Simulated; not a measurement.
# CsZn4As3, PBE: a self-consistent calculation at fixed positions

Program: an electronic-structure code (development build), plane waves with its own PAW datasets. The cell matches entry 4326066 of the Crystallography Open Database, at 0.995 times its volume per atom.

## Input

Lengths are in Å, energies in eV and positions fractional. Keys for the starting density, mixing and convergence are left out.

```yaml
crystal:
  lattice:
    - [4.171415, 0.0, 0.0]
    - [0.0, 4.171415, 0.0]
    - [0.0, 0.0, 10.552065]
  atoms:
    - { symbol: Cs, position: [0.0, 0.0, 0.5] }
    - { symbol: Zn, position: [0.0, 0.5, 0.15487] }
    - { symbol: Zn, position: [0.5, 0.0, 0.15487] }
    - { symbol: Zn, position: [0.0, 0.5, 0.84513] }
    - { symbol: Zn, position: [0.5, 0.0, 0.84513] }
    - { symbol: As, position: [0.5, 0.5, 0.28373] }
    - { symbol: As, position: [0.5, 0.5, 0.71627] }
    - { symbol: As, position: [0.0, 0.0, 0.0] }
kpoints:
  mp_grid: { grid: [4, 4, 2], shift: [0.5, 0.5, 0.5] }
magnetization:
  spin_polarized: false
scf:
  occupations: { method: fermi_dirac }
  lower_state_search: "off"
hamiltonian:
  pseudopotentials: { kind: paw }
  xc: pbe
basis:
  ecutwfc: 420
```

## Result

- Free energy: -33517.8852 eV per cell, -4189.7357 eV per atom (its zero depends on the PAW datasets)
- Energy extrapolated to zero smearing: -33517.8851 eV per cell
- Valence electrons: 102
- k-points at the start of the run: 3
- Spin: not polarised

Electrons near each atom are the smooth valence density's integral over a sphere (radii in Å: Cs 1.40, Zn 1.40, As 1.40). The spheres may overlap, only waves up to 11 Å⁻¹ are summed, and the values aren't ionic charges.

| Atom | Electrons |
|---|---|
| Cs 1 | 6.73 |
| Zn 2 | 11.31 |
| Zn 3 | 11.31 |
| Zn 4 | 11.31 |
| Zn 5 | 11.31 |
| As 6 | 14.22 |
| As 7 | 14.22 |
| As 8 | 14.28 |

Long-wave Fourier components of the smooth valence density, as its integral over the cell times exp(-iG·r), in electrons:

| h k l | d, Å | Re | Im |
|---|---|---|---|
| 0 0 1 | 10.552 | 26.3 | 0.00 |
| 0 0 2 | 5.276 | -20.1 | 0.00 |
| 0 1 0 | 4.171 | -7.29 | 0.00 |
| 1 0 0 | 4.171 | -7.29 | 0.00 |
| 0 1 1 | 3.879 | 12.1 | 0.00 |
| 0 1 -1 | 3.879 | 12.1 | 0.00 |
| 1 0 1 | 3.879 | 12.1 | 0.00 |
| 1 0 -1 | 3.879 | 12.1 | 0.00 |
| 0 0 3 | 3.517 | -15.1 | 0.00 |
| 0 1 2 | 3.272 | 33.6 | 0.00 |
| 0 1 -2 | 3.272 | 33.6 | 0.00 |
| 1 0 2 | 3.272 | 33.6 | 0.00 |
| 1 0 -2 | 3.272 | 33.6 | 0.00 |
| 1 1 0 | 2.950 | -0.50 | 0.00 |

This state isn't known to be the ground state.
